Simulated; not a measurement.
# Co2V4O12, PBE +U: a self-consistent calculation at fixed positions

Program: an electronic-structure code (development build), plane waves with its own PAW datasets. The cell matches entry 2002322 of the Crystallography Open Database, at 1.037 times its volume per atom.

## Input

Lengths are in Å, energies in eV and positions fractional. Keys for the starting density, mixing and convergence are left out.

```yaml
crystal:
  lattice:
    - [9.37002965, 0.0, 0.0]
    - [7.14881836, -1.77560847, -6.23875322]
    - [7.14881836, 1.77560847, -6.23875322]
  atoms:
    - { symbol: Co, position: [0.0, 0.0, 0.0] }
    - { symbol: Co, position: [0.5, 0.5, 0.5] }
    - { symbol: V, position: [0.4786, 0.3192, 0.3362] }
    - { symbol: V, position: [0.9786, 0.8192, 0.8362] }
    - { symbol: V, position: [0.0214, 0.1638, 0.1808] }
    - { symbol: V, position: [0.5214, 0.6638, 0.6808] }
    - { symbol: O, position: [0.209, 0.426, 0.464] }
    - { symbol: O, position: [0.709, 0.926, 0.964] }
    - { symbol: O, position: [0.291, 0.036, 0.074] }
    - { symbol: O, position: [0.791, 0.536, 0.574] }
    - { symbol: O, position: [0.1035, 0.8485, 0.8745] }
    - { symbol: O, position: [0.6035, 0.3485, 0.3745] }
    - { symbol: O, position: [0.3965, 0.6255, 0.6515] }
    - { symbol: O, position: [0.8965, 0.1255, 0.1515] }
    - { symbol: O, position: [0.474, 0.202, 0.234] }
    - { symbol: O, position: [0.974, 0.702, 0.734] }
    - { symbol: O, position: [0.026, 0.266, 0.298] }
    - { symbol: O, position: [0.526, 0.766, 0.798] }
kpoints:
  mp_grid: { grid: [3, 5, 5], shift: [0.5, 0.0, 0.0] }
magnetization:
  spin_polarized: true
scf:
  occupations: { method: fermi_dirac }
hamiltonian:
  pseudopotentials: { kind: paw }
  xc: pbe
  hubbard:
    projectors: all-electron-ortho-atomic
    sites:
      - { species: Co, l: d, u_eff: 3.27 }
      - { species: V, l: d, u_eff: 5.81 }
basis:
  ecutwfc: 420
```

## Result

- Free energy: -28690.1638 eV per cell, -1593.8980 eV per atom (its zero depends on the PAW datasets)
- Energy extrapolated to zero smearing: -28690.1638 eV per cell
- Valence electrons: 158
- k-points at the start of the run: 24
- Spin: collinear
- Total spin moment of the cell: about 6.0 μB

Electrons near each atom are the smooth valence density's integral over a sphere (radii in Å: Co 1.39, V 1.40, O 0.95). The spheres may overlap, only waves up to 11 Å⁻¹ are summed, and the values aren't ionic charges. The spin moments are the program's own, from other spheres that don't overlap.

| Atom | Electrons | Spin moment, μB |
|---|---|---|
| Co 1 | 16.20 | 2.53 |
| Co 2 | 16.20 | 2.53 |
| V 3 | 14.00 | 0.09 |
| V 4 | 14.00 | 0.09 |
| V 5 | 14.00 | 0.09 |
| V 6 | 14.00 | 0.09 |
| O 7 | 5.70 | 0.00 |
| O 8 | 5.70 | 0.00 |
| O 9 | 5.70 | 0.00 |
| O 10 | 5.70 | 0.00 |
| O 11 | 5.71 | 0.00 |
| O 12 | 5.71 | 0.00 |
| O 13 | 5.71 | 0.00 |
| O 14 | 5.71 | 0.00 |
| O 15 | 5.78 | -0.01 |
| O 16 | 5.78 | -0.01 |
| O 17 | 5.78 | -0.01 |
| O 18 | 5.78 | -0.01 |

Long-wave Fourier components of the smooth valence density, as its integral over the cell times exp(-iG·r), in electrons:

| h k l | d, Å | Re | Im |
|---|---|---|---|
| 0 1 1 | 6.239 | -1.47 | 0.00 |
| 2 2 2 | 4.414 | 27.7 | 0.00 |
| 2 1 1 | 4.357 | -5.79 | 0.00 |
| 1 0 1 | 3.289 | 38.5 | -0.15 |
| 1 1 0 | 3.289 | 38.5 | 0.15 |
| 2 3 3 | 3.140 | 56.6 | 0.00 |
| 0 2 2 | 3.119 | 11.5 | 0.00 |
| 1 1 2 | 3.091 | -18.5 | 3.09 |
| 1 2 1 | 3.091 | -18.5 | -3.09 |
| 2 0 0 | 3.080 | 63.0 | 0.00 |
| 1 -1 0 | 2.756 | 43.3 | -1.17 |
| 1 0 -1 | 2.756 | 43.3 | 1.17 |
| 1 2 3 | 2.438 | 1.81 | 3.08 |
| 1 3 2 | 2.438 | 1.81 | -3.08 |

This state isn't known to be the ground state.
